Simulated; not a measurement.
# F6FeSn, PBE: a self-consistent calculation at fixed positions

Program: an electronic-structure code (development build), plane waves with its own PAW datasets. The cell is disordered. It was generated, and needn't be a real material.

## Input

Lengths are in Å, energies in eV and positions fractional. Keys for the starting density, mixing and convergence are left out.

```yaml
crystal:
  lattice:
    - [4.504985, -0.619983, 0.452552]
    - [0.59335, 5.106619, -0.317157]
    - [-0.48968, 0.048239, 5.12242]
  atoms:
    - { symbol: F, position: [0.405249, 0.049245, 0.752171] }
    - { symbol: F, position: [0.105155, 0.905788, 0.337413] }
    - { symbol: F, position: [0.861716, 0.061811, 0.985198] }
    - { symbol: F, position: [0.465443, 0.953122, 0.126124] }
    - { symbol: F, position: [0.710191, 0.01878, 0.466359] }
    - { symbol: F, position: [0.571642, 0.653105, 0.351538] }
    - { symbol: Fe, position: [0.070552, 0.404692, 0.341193] }
    - { symbol: Sn, position: [0.649737, 0.529654, 0.844976] }
kpoints:
  mp_grid: { grid: [4, 4, 4], shift: [0.0, 0.0, 0.0] }
magnetization:
  spin_polarized: false
scf:
  occupations: { method: tetrahedron }
  lower_state_search: "off"
hamiltonian:
  pseudopotentials: { kind: paw }
  xc: pbe
basis:
  ecutwfc: 420
```

## Result

- Free energy: -15337.7146 eV per cell, -1917.2143 eV per atom (its zero depends on the PAW datasets)
- Valence electrons: 72
- k-points at the start of the run: 36
- Spin: not polarised

Electrons near each atom are the smooth valence density's integral over a sphere (radii in Å: F 0.96, Fe 1.40, Sn 1.40). The spheres may overlap, only waves up to 11 Å⁻¹ are summed, and the values aren't ionic charges.

| Atom | Electrons |
|---|---|
| F 1 | 6.48 |
| F 2 | 6.46 |
| F 3 | 6.52 |
| F 4 | 6.44 |
| F 5 | 6.45 |
| F 6 | 6.56 |
| Fe 7 | 14.59 |
| Sn 8 | 11.72 |

Long-wave Fourier components of the smooth valence density, as its integral over the cell times exp(-iG·r), in electrons:

| h k l | d, Å | Re | Im |
|---|---|---|---|
| 0 1 0 | 5.139 | 4.29 | -0.20 |
| 0 0 1 | 5.136 | -3.78 | -12.0 |
| 1 0 0 | 4.568 | -3.54 | 7.68 |
| 0 1 -1 | 3.752 | 1.16 | -0.91 |
| 0 1 1 | 3.523 | 6.26 | 0.45 |
| 1 -1 0 | 3.461 | -2.31 | 8.38 |
| 1 0 1 | 3.416 | -15.0 | -8.05 |
| 1 0 -1 | 3.410 | 1.17 | 18.4 |
| 1 1 0 | 3.369 | -7.42 | -12.0 |
| 1 -1 1 | 2.930 | 17.8 | -1.32 |
| 1 1 -1 | 2.870 | 6.17 | -9.72 |
| 1 -1 -1 | 2.813 | -12.7 | -11.7 |
| 1 1 1 | 2.767 | 6.85 | 1.40 |
| 0 2 0 | 2.569 | 26.8 | 2.21 |

This state isn't known to be the ground state.
